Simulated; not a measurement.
# NiO2H2, LDA with spin-orbit coupling: a self-consistent calculation at fixed positions

Program: an electronic-structure code (development build), plane waves with its own PAW datasets. The cell is a known structure type with other elements put in, at an estimated volume. It was generated, and needn't be a real material.

## Input

Lengths are in Å, energies in eV and positions fractional. Keys for the starting density, mixing and convergence are left out.

```yaml
crystal:
  lattice:
    - [3.180542, 0.0, 0.0]
    - [-1.590271, 2.754433, 0.0]
    - [0.0, 0.0, 4.645028]
  atoms:
    - { symbol: Ni, position: [0.0, 0.0, 0.0], spin: 2, spin_axis: [0.17119, 0.6091, -0.7744] }
    - { symbol: O, position: [0.3333, 0.6667, 0.2246] }
    - { symbol: O, position: [0.6667, 0.3333, 0.7754] }
    - { symbol: H, position: [0.3333, 0.6667, 0.429] }
    - { symbol: H, position: [0.6667, 0.3333, 0.571] }
kpoints:
  mp_grid: { grid: [6, 6, 4], shift: [0.0, 0.0, 0.0] }
magnetization:
  noncollinear: true
  spin_orbit: true
scf:
  occupations: { method: fermi_dirac }
hamiltonian:
  pseudopotentials: { kind: paw_fr }
  xc: lda
basis:
  ecutwfc: 420
```

## Result

- Free energy: -6914.1240 eV per cell, -1382.8248 eV per atom (its zero depends on the PAW datasets)
- Energy extrapolated to zero smearing: -6914.1211 eV per cell
- Valence electrons: 32
- k-points at the start of the run: 76
- Spin: spinor wavefunctions
- Total spin moment of the cell: about (0.3, 1.2, -1.5) μB

Electrons near each atom are the smooth valence density's integral over a sphere (radii in Å: Ni 1.38, O 0.95, H 0.66). The spheres may overlap, only waves up to 11 Å⁻¹ are summed, and the values aren't ionic charges. The spin moments are the program's own, under a smooth weight round each atom that overlaps its neighbours', so an atom can show some of a neighbour's spin and they needn't add up to the total.

| Atom | Electrons | Spin moment (x, y, z), μB |
|---|---|---|
| Ni 1 | 17.49 | 0.27, 0.95, -1.21 |
| O 2 | 5.81 | 0.05, 0.17, -0.21 |
| O 3 | 5.81 | 0.05, 0.17, -0.21 |
| H 4 | 1.09 | 0.02, 0.08, -0.10 |
| H 5 | 1.09 | 0.02, 0.08, -0.10 |

Long-wave Fourier components of the smooth valence density, as its integral over the cell times exp(-iG·r), in electrons:

| h k l | d, Å | Re | Im |
|---|---|---|---|
| 0 0 1 | 4.645 | 16.1 | 0.00 |
| 0 1 0 | 2.754 | 8.28 | 0.00 |
| 1 0 0 | 2.754 | 8.28 | 0.00 |
| 1 -1 0 | 2.754 | 8.27 | 0.00 |
| 0 1 1 | 2.369 | 18.2 | 0.00 |
| 0 1 -1 | 2.369 | 5.02 | 0.00 |
| 1 0 1 | 2.369 | 5.02 | 0.00 |
| 1 0 -1 | 2.369 | 18.2 | 0.00 |
| 1 -1 1 | 2.369 | 18.2 | 0.00 |
| 1 -1 -1 | 2.369 | 5.03 | 0.00 |
| 0 0 2 | 2.322 | 5.16 | 0.00 |
| 0 1 2 | 1.776 | 12.6 | 0.00 |
| 0 1 -2 | 1.776 | 10.8 | 0.00 |
| 1 0 2 | 1.776 | 10.8 | 0.00 |

This state isn't known to be the ground state.
